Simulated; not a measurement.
# Fe2O4Tl2, a composed functional: a self-consistent calculation at fixed positions

Program: an electronic-structure code (development build), plane waves with its own PAW datasets. The cell is strained, with displaced atoms. It was generated, and needn't be a real material.

## Input

Lengths are in Å, energies in eV and positions fractional. Keys for the starting density, mixing and convergence are left out.

```yaml
crystal:
  lattice:
    - [5.610521, 0.076058, -0.058045]
    - [-2.739392, 4.798932, 0.080871]
    - [-0.094868, -3.172081, 4.850474]
  atoms:
    - { symbol: Fe, position: [0.360889, 0.723761, 0.108134] }
    - { symbol: Fe, position: [0.621703, 0.269261, 0.882374] }
    - { symbol: O, position: [0.512487, 0.009116, 0.487597] }
    - { symbol: O, position: [0.490071, 0.985131, 0.006992] }
    - { symbol: O, position: [0.008631, 0.520152, 0.991942] }
    - { symbol: O, position: [0.502087, 0.49655, 0.996534] }
    - { symbol: Tl, position: [0.131378, 0.266444, 0.394529] }
    - { symbol: Tl, position: [0.880843, 0.752737, 0.61588] }
kpoints:
  mp_grid: { grid: [4, 5, 4], shift: [0.5, 0.0, 0.0] }
magnetization:
  spin_polarized: false
scf:
  occupations: { method: fermi_dirac }
  lower_state_search: "off"
hamiltonian:
  pseudopotentials: { kind: paw }
  xc: { exchange: { slater: 0.68, rpw86: 0.32 }, correlation: lyp }
basis:
  ecutwfc: 420
```

## Result

- Free energy: -33455.5592 eV per cell, -4181.9449 eV per atom (its zero depends on the PAW datasets)
- Energy extrapolated to zero smearing: -33455.4527 eV per cell
- Valence electrons: 82
- k-points at the start of the run: 40
- Spin: not polarised

Electrons near each atom are the smooth valence density's integral over a sphere (radii in Å: Fe 1.40, O 0.95, Tl 1.40). The spheres may overlap, only waves up to 11 Å⁻¹ are summed, and the values aren't ionic charges.

| Atom | Electrons |
|---|---|
| Fe 1 | 18.26 |
| Fe 2 | 17.42 |
| O 3 | 5.54 |
| O 4 | 5.69 |
| O 5 | 5.74 |
| O 6 | 5.85 |
| Tl 7 | 11.11 |
| Tl 8 | 11.11 |

Long-wave Fourier components of the smooth valence density, as its integral over the cell times exp(-iG·r), in electrons:

| h k l | d, Å | Re | Im |
|---|---|---|---|
| 0 0 1 | 4.883 | 16.4 | 0.86 |
| 1 0 0 | 4.645 | -15.6 | -1.64 |
| 1 -1 0 | 4.596 | -14.7 | -0.60 |
| 0 1 -1 | 4.562 | -18.0 | 2.17 |
| 1 0 -1 | 4.093 | -2.69 | -1.72 |
| 0 1 0 | 4.076 | -4.38 | 0.66 |
| 1 -1 1 | 3.959 | 0.04 | 0.02 |
| 1 -1 -1 | 2.952 | -35.4 | -1.66 |
| 1 0 1 | 2.925 | -35.3 | -1.06 |
| 0 1 -2 | 2.889 | -35.1 | 1.70 |
| 1 1 -1 | 2.828 | 34.5 | -0.66 |
| 2 -1 0 | 2.804 | 34.3 | 1.53 |
| 1 -2 1 | 2.762 | 33.5 | 3.86 |
| 0 1 1 | 2.530 | -3.77 | 1.42 |

This state isn't known to be the ground state.
